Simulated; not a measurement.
# IrV2, PBE: a self-consistent calculation at fixed positions

Program: an electronic-structure code (development build), plane waves with its own PAW datasets. The system is an isolated atom, molecule or cluster in a periodic box.

## Input

Lengths are in Å, energies in eV and positions fractional. Keys for the starting density, mixing and convergence are left out.

```yaml
crystal:
  lattice:
    - [10.167795, 0.0, 0.0]
    - [0.0, 10.167795, 0.0]
    - [0.0, 0.0, 10.167795]
  atoms:
    - { symbol: Ir, position: [0.5, 0.5, 0.5], spin: 1 }
    - { symbol: V, position: [0.351697547, 0.351697547, 0.648302453], spin: 2 }
    - { symbol: V, position: [0.351697547, 0.648302453, 0.351697547], spin: 2 }
kpoints:
  mp_grid: { grid: [1, 1, 1], shift: [0.0, 0.0, 0.0] }
magnetization:
  spin_polarized: true
scf:
  occupations: { method: fermi_dirac, width: 0.0433 }
hamiltonian:
  pseudopotentials: { kind: paw }
  xc: pbe
total_charge: -1
basis:
  ecutwfc: 420
```

## Result

- Free energy: -17750.1821 eV per cell, -5916.7274 eV per atom (its zero depends on the PAW datasets)
- Energy extrapolated to zero smearing: -17750.1679 eV per cell
- Valence electrons: 44
- k-points at the start of the run: 1 (the crystal's symmetry wasn't imposed)
- Spin: collinear
- Total spin moment of the cell: about 8.0 μB

Electrons near each atom are the smooth valence density's integral over a sphere (radii in Å: Ir 1.40, V 1.40). The spheres may overlap, only waves up to 11 Å⁻¹ are summed, and the values aren't ionic charges. The spin moments are the program's own, from other spheres that don't overlap.

| Atom | Electrons | Spin moment, μB |
|---|---|---|
| Ir 1 | 15.65 | -0.89 |
| V 2 | 11.72 | 2.93 |
| V 3 | 11.72 | 2.93 |

Long-wave Fourier components of the smooth valence density, as its integral over the cell times exp(-iG·r), in electrons:

| h k l | d, Å | Re | Im |
|---|---|---|---|
| 0 0 1 | 10.168 | -31.3 | 0.00 |
| 0 1 0 | 10.168 | -31.3 | 0.00 |
| 1 0 0 | 10.168 | -31.4 | -20.0 |
| 0 1 1 | 7.190 | 39.3 | 0.00 |
| 0 1 -1 | 7.190 | 8.87 | 0.00 |
| 1 0 1 | 7.190 | 24.0 | 11.3 |
| 1 0 -1 | 7.190 | 24.0 | 11.3 |
| 1 1 0 | 7.190 | 24.0 | 11.3 |
| 1 -1 0 | 7.190 | 24.0 | 11.3 |
| 1 1 1 | 5.870 | -28.3 | -18.2 |
| 1 1 -1 | 5.870 | -11.0 | 5.14 |
| 1 -1 1 | 5.870 | -11.0 | 5.14 |
| 1 -1 -1 | 5.870 | -28.3 | -18.2 |
| 0 0 2 | 5.084 | 7.82 | 0.00 |

This state isn't known to be the ground state.
